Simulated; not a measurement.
# Sc2Nb2O8, r2SCAN: a self-consistent calculation at fixed positions

Program: an electronic-structure code (development build), plane waves with its own PAW datasets. The cell is a known structure type with other elements put in, at an estimated volume. It was generated, and needn't be a real material.

## Input

Lengths are in Å, energies in eV and positions fractional. Keys for the starting density, mixing and convergence are left out.

```yaml
crystal:
  lattice:
    - [-3.42674214, 3.42674214, 3.0931658]
    - [3.42674214, -3.42674214, 3.0931658]
    - [3.42674214, 3.42674214, -3.0931658]
  atoms:
    - { symbol: Sc, position: [0.0, 0.0, 0.0] }
    - { symbol: Sc, position: [0.75, 0.25, 0.5] }
    - { symbol: Nb, position: [0.5, 0.5, 0.0] }
    - { symbol: Nb, position: [0.25, 0.75, 0.5] }
    - { symbol: O, position: [0.517, 0.32, 0.197] }
    - { symbol: O, position: [0.07, 0.373, 0.303] }
    - { symbol: O, position: [0.123, 0.32, 0.803] }
    - { symbol: O, position: [0.07, 0.767, 0.697] }
    - { symbol: O, position: [0.233, 0.93, 0.303] }
    - { symbol: O, position: [0.68, 0.483, 0.803] }
    - { symbol: O, position: [0.627, 0.93, 0.697] }
    - { symbol: O, position: [0.68, 0.877, 0.197] }
kpoints:
  mp_grid: { grid: [4, 4, 4], shift: [0.0, 0.0, 0.0] }
magnetization:
  spin_polarized: false
scf:
  occupations: { method: tetrahedron }
  lower_state_search: "off"
hamiltonian:
  pseudopotentials: { kind: paw }
  xc: r2scan
basis:
  ecutwfc: 500
```

## Result

- Free energy: -17972.9109 eV per cell, -1497.7426 eV per atom (its zero depends on the PAW datasets)
- Valence electrons: 96
- k-points at the start of the run: 13
- Spin: not polarised

Electrons near each atom are the smooth valence density's integral over a sphere (radii in Å: Sc 1.40, Nb 1.40, O 0.95). The spheres may overlap, only waves up to 11 Å⁻¹ are summed, and the values aren't ionic charges.

| Atom | Electrons |
|---|---|
| Sc 1 | 9.69 |
| Sc 2 | 9.69 |
| Nb 3 | 13.69 |
| Nb 4 | 13.69 |
| O 5 | 5.89 |
| O 6 | 5.89 |
| O 7 | 5.89 |
| O 8 | 5.89 |
| O 9 | 5.89 |
| O 10 | 5.89 |
| O 11 | 5.89 |
| O 12 | 5.89 |

Long-wave Fourier components of the smooth valence density, as the integral over the cell of the density times exp(-iG·r), in electrons:

| h k l | d, Å | Re | Im |
|---|---|---|---|
| 0 1 0 | 4.592 | -0.66 | 0.66 |
| 0 1 -1 | 4.592 | -0.66 | -0.66 |
| 1 0 0 | 4.592 | -0.66 | -0.66 |
| 1 0 -1 | 4.592 | -0.66 | 0.66 |
| 1 -1 -1 | 3.427 | 33.0 | 0.00 |
| 1 -1 1 | 3.427 | 33.0 | 0.00 |
| 2 -1 -1 | 2.746 | -7.33 | -7.33 |
| 0 1 1 | 2.746 | -7.33 | -7.33 |
| 0 1 -2 | 2.746 | -7.33 | 7.33 |
| 1 0 1 | 2.746 | -7.33 | 7.33 |
| 1 0 -2 | 2.746 | -7.33 | -7.33 |
| 1 -2 0 | 2.746 | -7.33 | 7.33 |
| 1 -2 1 | 2.746 | -7.33 | -7.33 |
| 2 -1 0 | 2.746 | -7.33 | 7.33 |

This state isn't known to be the ground state.
